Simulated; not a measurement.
# TbCo2B2, a composed functional: a self-consistent calculation at fixed positions

Program: an electronic-structure code (development build), plane waves with its own PAW datasets. The cell is a known structure type with other elements put in, at an estimated volume. It was generated, and needn't be a real material.

## Input

Lengths are in Å, energies in eV and positions fractional. Keys for the starting density, mixing and convergence are left out.

```yaml
crystal:
  lattice:
    - [0.0, 3.540679, 0.0]
    - [3.540679, 0.0, 0.0]
    - [1.77034, 1.77034, -4.732062]
  atoms:
    - { symbol: Tb, position: [0.0, 0.0, 0.0] }
    - { symbol: Co, position: [0.75, 0.25, 0.5] }
    - { symbol: Co, position: [0.25, 0.75, 0.5] }
    - { symbol: B, position: [0.375, 0.375, 0.25] }
    - { symbol: B, position: [0.625, 0.625, 0.75] }
kpoints:
  mp_grid: { grid: [5, 5, 4], shift: [0.5, 0.5, 0.0] }
magnetization:
  spin_polarized: false
scf:
  occupations: { method: fermi_dirac }
hamiltonian:
  pseudopotentials: { kind: paw }
  xc: { exchange: r2scan, correlation: pbesol }
basis:
  ecutwfc: 500
```

## Result

- Free energy: -20550.4263 eV per cell, -4110.0853 eV per atom (its zero depends on the PAW datasets)
- Energy extrapolated to zero smearing: -20550.3690 eV per cell
- Valence electrons: 59
- k-points at the start of the run: 51 (the crystal's symmetry wasn't imposed)
- Spin: not polarised

Electrons near each atom are the smooth valence density's integral over a sphere (radii in Å: Tb 1.40, Co 1.39, B 1.15). The spheres may overlap, only waves up to 11 Å⁻¹ are summed, and the values aren't ionic charges.

| Atom | Electrons |
|---|---|
| Tb 1 | 16.82 |
| Co 2 | 17.26 |
| Co 3 | 17.26 |
| B 4 | 2.87 |
| B 5 | 2.87 |

Long-wave Fourier components of the smooth valence density, as its integral over the cell times exp(-iG·r), in electrons:

| h k l | d, Å | Re | Im |
|---|---|---|---|
| 0 0 1 | 4.732 | -14.8 | 0.00 |
| 0 1 1 | 3.316 | 10.2 | 0.00 |
| 1 0 1 | 3.316 | 10.2 | 0.00 |
| 0 1 0 | 3.316 | 10.2 | 0.00 |
| 1 0 0 | 3.316 | 10.2 | 0.00 |
| 1 -1 0 | 2.504 | -10.9 | 0.00 |
| 1 1 1 | 2.504 | -10.9 | 0.00 |
| 0 0 2 | 2.366 | 29.2 | 0.00 |
| 0 1 2 | 2.355 | 10.5 | 0.00 |
| 1 0 2 | 2.355 | 10.5 | 0.00 |
| 0 1 -1 | 2.355 | 10.5 | 0.00 |
| 1 0 -1 | 2.355 | 10.5 | 0.00 |
| 1 1 2 | 2.213 | 29.4 | 0.00 |
| 1 -1 1 | 2.213 | 29.4 | 0.00 |

This state isn't known to be the ground state.
